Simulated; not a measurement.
# O8H4P2Cs2, r2SCAN: a self-consistent calculation at fixed positions

Program: an electronic-structure code (development build), plane waves with its own PAW datasets. The cell is strained, with displaced atoms. It was generated, and needn't be a real material.

## Input

Lengths are in Å, energies in eV and positions fractional. Keys for the starting density, mixing and convergence are left out.

```yaml
crystal:
  lattice:
    - [8.121565, -0.208953, -0.033441]
    - [-0.168573, 6.287993, 0.264928]
    - [-1.545191, 0.232183, 4.745552]
  atoms:
    - { symbol: O, position: [0.323589, 0.751158, 0.837929] }
    - { symbol: O, position: [0.683989, 0.242372, 0.168002] }
    - { symbol: H, position: [0.346179, 0.765011, 0.190391] }
    - { symbol: H, position: [0.656177, 0.265104, 0.813765] }
    - { symbol: P, position: [0.237316, 0.755765, 0.529452] }
    - { symbol: P, position: [0.777045, 0.256968, 0.495163] }
    - { symbol: O, position: [0.400538, 0.756673, 0.388714] }
    - { symbol: O, position: [0.60294, 0.257294, 0.616552] }
    - { symbol: H, position: [0.002634, 0.477191, 0.477431] }
    - { symbol: H, position: [0.996307, 0.012323, 0.492772] }
    - { symbol: O, position: [0.128365, 0.551848, 0.40549] }
    - { symbol: O, position: [0.859092, 0.062592, 0.572654] }
    - { symbol: O, position: [0.889657, 0.458992, 0.585521] }
    - { symbol: O, position: [0.122133, 0.93645, 0.419523] }
    - { symbol: Cs, position: [0.260375, 0.243038, 0.04559] }
    - { symbol: Cs, position: [0.734026, 0.752875, 0.94459] }
kpoints:
  mp_grid: { grid: [3, 3, 4], shift: [0.5, 0.5, 0.5] }
magnetization:
  spin_polarized: false
scf:
  occupations: { method: fermi_dirac, width: 0.0135 }
  lower_state_search: "off"
hamiltonian:
  pseudopotentials: { kind: paw }
  xc: r2scan
basis:
  ecutwfc: 500
```

## Result

- Free energy: -17510.4577 eV per cell, -1094.4036 eV per atom (its zero depends on the PAW datasets)
- Energy extrapolated to zero smearing: -17510.4577 eV per cell
- Valence electrons: 80
- k-points at the start of the run: 18
- Spin: not polarised

Electrons near each atom are the smooth valence density's integral over a sphere (radii in Å: O 0.95, H 0.66, P 1.39, Cs 1.40). The spheres may overlap, only waves up to 11 Å⁻¹ are summed, and the values aren't ionic charges.

| Atom | Electrons |
|---|---|
| O 1 | 5.96 |
| O 2 | 5.85 |
| H 3 | 1.11 |
| H 4 | 1.12 |
| P 5 | 9.66 |
| P 6 | 9.72 |
| O 7 | 5.98 |
| O 8 | 5.96 |
| H 9 | 0.79 |
| H 10 | 0.57 |
| O 11 | 5.92 |
| O 12 | 6.10 |
| O 13 | 5.96 |
| O 14 | 6.02 |
| Cs 15 | 6.68 |
| Cs 16 | 6.69 |

Long-wave Fourier components of the smooth valence density, as its integral over the cell times exp(-iG·r), in electrons:

| h k l | d, Å | Re | Im |
|---|---|---|---|
| 1 0 0 | 7.710 | 2.48 | 0.17 |
| 0 1 0 | 6.266 | 0.21 | 0.23 |
| 1 -1 0 | 4.921 | -18.7 | 0.82 |
| 1 1 0 | 4.806 | 16.6 | -0.25 |
| 1 0 -1 | 4.740 | -5.06 | 0.34 |
| 0 0 1 | 4.727 | -17.6 | 0.10 |
| 1 -1 -1 | 3.971 | 17.4 | -0.54 |
| 0 1 1 | 3.933 | -0.71 | -0.65 |
| 2 0 0 | 3.855 | -16.2 | 0.09 |
| 0 1 -1 | 3.632 | 1.15 | 0.41 |
| 1 1 -1 | 3.615 | -16.1 | -0.23 |
| 2 0 -1 | 3.583 | -1.44 | -0.23 |
| 1 0 1 | 3.566 | -16.6 | -0.98 |
| 2 -1 0 | 3.320 | 7.35 | -0.30 |

This state isn't known to be the ground state.
